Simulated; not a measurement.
# B2Ru3Sm, r2SCAN: a self-consistent calculation at fixed positions

Program: an electronic-structure code (development build), plane waves with its own PAW datasets. The cell matches entry 1510820 of the Crystallography Open Database, at 0.981 times its volume per atom.

## Input

Lengths are in Å, energies in eV and positions fractional. Keys for the starting density, mixing and convergence are left out.

```yaml
crystal:
  lattice:
    - [5.500253, 0.0, 0.0]
    - [-2.750127, 4.763362, 0.0]
    - [0.0, 0.0, 2.977648]
  atoms:
    - { symbol: B, position: [0.3333, 0.6667, 0.0] }
    - { symbol: B, position: [0.6666, 0.3333, 0.0] }
    - { symbol: Ru, position: [0.5, 0.0, 0.5] }
    - { symbol: Ru, position: [0.5, 0.5, 0.5] }
    - { symbol: Ru, position: [0.0, 0.5, 0.5] }
    - { symbol: Sm, position: [0.0, 0.0, 0.0] }
kpoints:
  mp_grid: { grid: [4, 4, 6], shift: [0.0, 0.0, 0.0] }
magnetization:
  spin_polarized: false
scf:
  occupations: { method: fermi_dirac, width: 0.0477 }
  lower_state_search: standard
hamiltonian:
  pseudopotentials: { kind: paw }
  xc: r2scan
basis:
  ecutwfc: 500
```

## Result

- Free energy: -26241.1414 eV per cell, -4373.5236 eV per atom (its zero depends on the PAW datasets)
- Energy extrapolated to zero smearing: -26241.1121 eV per cell
- Valence electrons: 70
- k-points at the start of the run: 52 (the crystal's symmetry wasn't imposed)
- Spin: not polarised

Electrons near each atom are the smooth valence density's integral over a sphere (radii in Å: B 1.15, Ru 1.40, Sm 1.40). The spheres may overlap, only waves up to 11 Å⁻¹ are summed, and the values aren't ionic charges.

| Atom | Electrons |
|---|---|
| B 1 | 3.22 |
| B 2 | 3.22 |
| Ru 3 | 15.58 |
| Ru 4 | 15.58 |
| Ru 5 | 15.58 |
| Sm 6 | 13.84 |

Long-wave Fourier components of the smooth valence density, as its integral over the cell times exp(-iG·r), in electrons:

| h k l | d, Å | Re | Im |
|---|---|---|---|
| 0 1 0 | 4.763 | -3.03 | 0.00 |
| 1 -1 0 | 4.763 | -3.04 | 0.00 |
| 1 0 0 | 4.763 | -3.04 | 0.00 |
| 0 0 1 | 2.978 | -17.4 | 0.00 |
| 1 -2 0 | 2.750 | 1.20 | 0.00 |
| 1 1 0 | 2.750 | 1.20 | 0.00 |
| 2 -1 0 | 2.750 | 1.21 | 0.00 |
| 0 1 1 | 2.525 | 14.2 | 0.00 |
| 0 1 -1 | 2.525 | 14.2 | 0.00 |
| 1 -1 1 | 2.525 | 14.2 | 0.00 |
| 1 -1 -1 | 2.525 | 14.2 | 0.00 |
| 1 0 1 | 2.525 | 14.2 | 0.00 |
| 1 0 -1 | 2.525 | 14.2 | 0.00 |
| 0 2 0 | 2.382 | 28.1 | 0.00 |

This state isn't known to be the ground state.
